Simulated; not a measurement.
# CuC2N2Se2, PBE +U: a self-consistent calculation at fixed positions

Program: an electronic-structure code (development build), plane waves with its own PAW datasets. The cell is a known structure type with other elements put in, then strained and with its atoms displaced. It was generated, and needn't be a real material.

## Input

Lengths are in Å, energies in eV and positions fractional. Keys for the starting density, mixing and convergence are left out.

```yaml
crystal:
  lattice:
    - [4.105371, 0.002624, -0.001204]
    - [1.744313, 5.418031, 0.00915]
    - [0.545375, 1.165439, 6.231806]
  atoms:
    - { symbol: Cu, position: [0.003751, 0.997828, 0.00681] }
    - { symbol: C, position: [0.227908, 0.508572, 0.792719] }
    - { symbol: C, position: [0.76497, 0.491808, 0.215128] }
    - { symbol: "N", position: [0.846223, 0.291418, 0.158135] }
    - { symbol: "N", position: [0.149432, 0.717058, 0.834558] }
    - { symbol: Se, position: [0.32229, 0.224532, 0.714767] }
    - { symbol: Se, position: [0.673132, 0.771258, 0.293925] }
kpoints:
  mp_grid: { grid: [5, 4, 3], shift: [0.5, 0.5, 0.0] }
magnetization:
  spin_polarized: false
scf:
  occupations: { method: fermi_dirac }
  lower_state_search: "off"
hamiltonian:
  pseudopotentials: { kind: paw }
  xc: pbe
  hubbard:
    projectors: all-electron-ortho-atomic
    sites: [{ species: Cu, l: d, u: 6.85, j: 0.78 }]
basis:
  ecutwfc: 420
```

## Result

- Free energy: -18828.9795 eV per cell, -2689.8542 eV per atom (its zero depends on the PAW datasets)
- Energy extrapolated to zero smearing: -18828.9200 eV per cell
- Valence electrons: 69
- k-points at the start of the run: 30
- Spin: not polarised

Electrons near each atom are the smooth valence density's integral over a sphere (radii in Å: Cu 1.40, C 1.06, N 1.02, Se 1.40). The spheres may overlap, only waves up to 11 Å⁻¹ are summed, and the values aren't ionic charges.

| Atom | Electrons |
|---|---|
| Cu 1 | 18.57 |
| C 2 | 4.71 |
| C 3 | 4.76 |
| N 4 | 5.23 |
| N 5 | 5.21 |
| Se 6 | 15.37 |
| Se 7 | 15.42 |

Eigenvalues of the Hubbard occupation matrices (for one spin):

- Cu 1 3d: 0.89 0.99 0.99 0.99 1.00

Long-wave Fourier components of the smooth valence density, as its integral over the cell times exp(-iG·r), in electrons:

| h k l | d, Å | Re | Im |
|---|---|---|---|
| 0 0 1 | 6.230 | 17.0 | -0.49 |
| 0 1 0 | 5.323 | 12.7 | 0.35 |
| 0 1 1 | 4.478 | 31.2 | -0.76 |
| 1 0 0 | 3.906 | 10.1 | -0.44 |
| 0 1 -1 | 3.720 | -4.04 | -0.40 |
| 1 1 0 | 3.720 | -2.58 | -0.88 |
| 1 1 1 | 3.434 | 6.44 | -0.80 |
| 1 0 1 | 3.347 | 49.7 | -1.04 |
| 1 0 -1 | 3.272 | -9.47 | -0.61 |
| 0 0 2 | 3.115 | -11.9 | -0.15 |
| 1 1 -1 | 2.997 | 37.0 | 1.07 |
| 0 1 2 | 2.936 | 0.21 | -0.79 |
| 1 -1 0 | 2.780 | 24.4 | -0.75 |
| 0 2 0 | 2.661 | -7.12 | 0.14 |

This state isn't known to be the ground state.
